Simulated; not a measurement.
# Te6Cr2Ge2, r2SCAN: a self-consistent calculation at fixed positions

Program: an electronic-structure code (development build), plane waves with its own PAW datasets. The cell is strained, with displaced atoms. It was generated, and needn't be a real material.

## Input

Lengths are in Å, energies in eV and positions fractional. Keys for the starting density, mixing and convergence are left out.

```yaml
crystal:
  lattice:
    - [6.850916, -0.100904, 0.22025]
    - [-3.512844, 6.218896, 0.013248]
    - [-3.234154, 2.249176, 6.843299]
  atoms:
    - { symbol: Te, position: [0.947823, 0.738258, 0.764836] }
    - { symbol: Te, position: [0.281282, 0.433354, 0.733283] }
    - { symbol: Te, position: [0.596829, 0.108917, 0.757385] }
    - { symbol: Te, position: [0.068306, 0.261024, 0.250673] }
    - { symbol: Te, position: [0.746949, 0.54699, 0.217192] }
    - { symbol: Te, position: [0.472793, 0.962868, 0.283255] }
    - { symbol: Cr, position: [0.377176, 0.700607, 0.011373] }
    - { symbol: Cr, position: [0.666598, 0.356924, 0.96253] }
    - { symbol: Ge, position: [0.06428, 0.968334, 0.1712] }
    - { symbol: Ge, position: [0.92985, 0.04507, 0.828434] }
kpoints:
  mp_grid: { grid: [3, 3, 3], shift: [0.5, 0.5, 0.0] }
magnetization:
  spin_polarized: false
scf:
  occupations: { method: fermi_dirac }
  lower_state_search: "off"
hamiltonian:
  pseudopotentials: { kind: paw }
  xc: r2scan
basis:
  ecutwfc: 500
```

## Result

- Free energy: -57336.8903 eV per cell, -5733.6890 eV per atom (its zero depends on the PAW datasets)
- Energy extrapolated to zero smearing: -57336.6914 eV per cell
- Valence electrons: 152
- k-points at the start of the run: 14
- Spin: not polarised

Electrons near each atom are the smooth valence density's integral over a sphere (radii in Å: Te 1.40, Cr 1.40, Ge 1.40). The spheres may overlap, only waves up to 11 Å⁻¹ are summed, and the values aren't ionic charges.

| Atom | Electrons |
|---|---|
| Te 1 | 14.16 |
| Te 2 | 14.09 |
| Te 3 | 14.25 |
| Te 4 | 14.14 |
| Te 5 | 14.12 |
| Te 6 | 14.06 |
| Cr 7 | 12.81 |
| Cr 8 | 13.18 |
| Ge 9 | 13.16 |
| Ge 10 | 13.28 |

Long-wave Fourier components of the smooth valence density, as the integral over the cell of the density times exp(-iG·r), in electrons:

| h k l | d, Å | Re | Im |
|---|---|---|---|
| 0 0 1 | 6.897 | 37.7 | 2.52 |
| 0 1 0 | 5.839 | 8.93 | -5.96 |
| 1 0 0 | 5.794 | 5.31 | 6.90 |
| 1 -1 -1 | 5.758 | 7.82 | -5.47 |
| 0 1 1 | 5.395 | -1.12 | -0.35 |
| 1 -1 0 | 5.314 | 2.67 | -1.67 |
| 1 0 -1 | 4.967 | 4.93 | 7.96 |
| 1 0 1 | 4.046 | -5.56 | 5.66 |
| 0 1 -1 | 3.882 | -4.98 | 6.20 |
| 1 -1 -2 | 3.865 | -6.51 | 10.8 |
| 1 -2 -1 | 3.571 | 12.0 | 7.36 |
| 0 1 2 | 3.504 | -9.90 | 17.1 |
| 1 -1 1 | 3.478 | -3.68 | -3.48 |
| 1 1 0 | 3.474 | 12.6 | -0.26 |

This state isn't known to be the ground state. Spin polarisation was switched off, and a magnetic state may lie much lower.
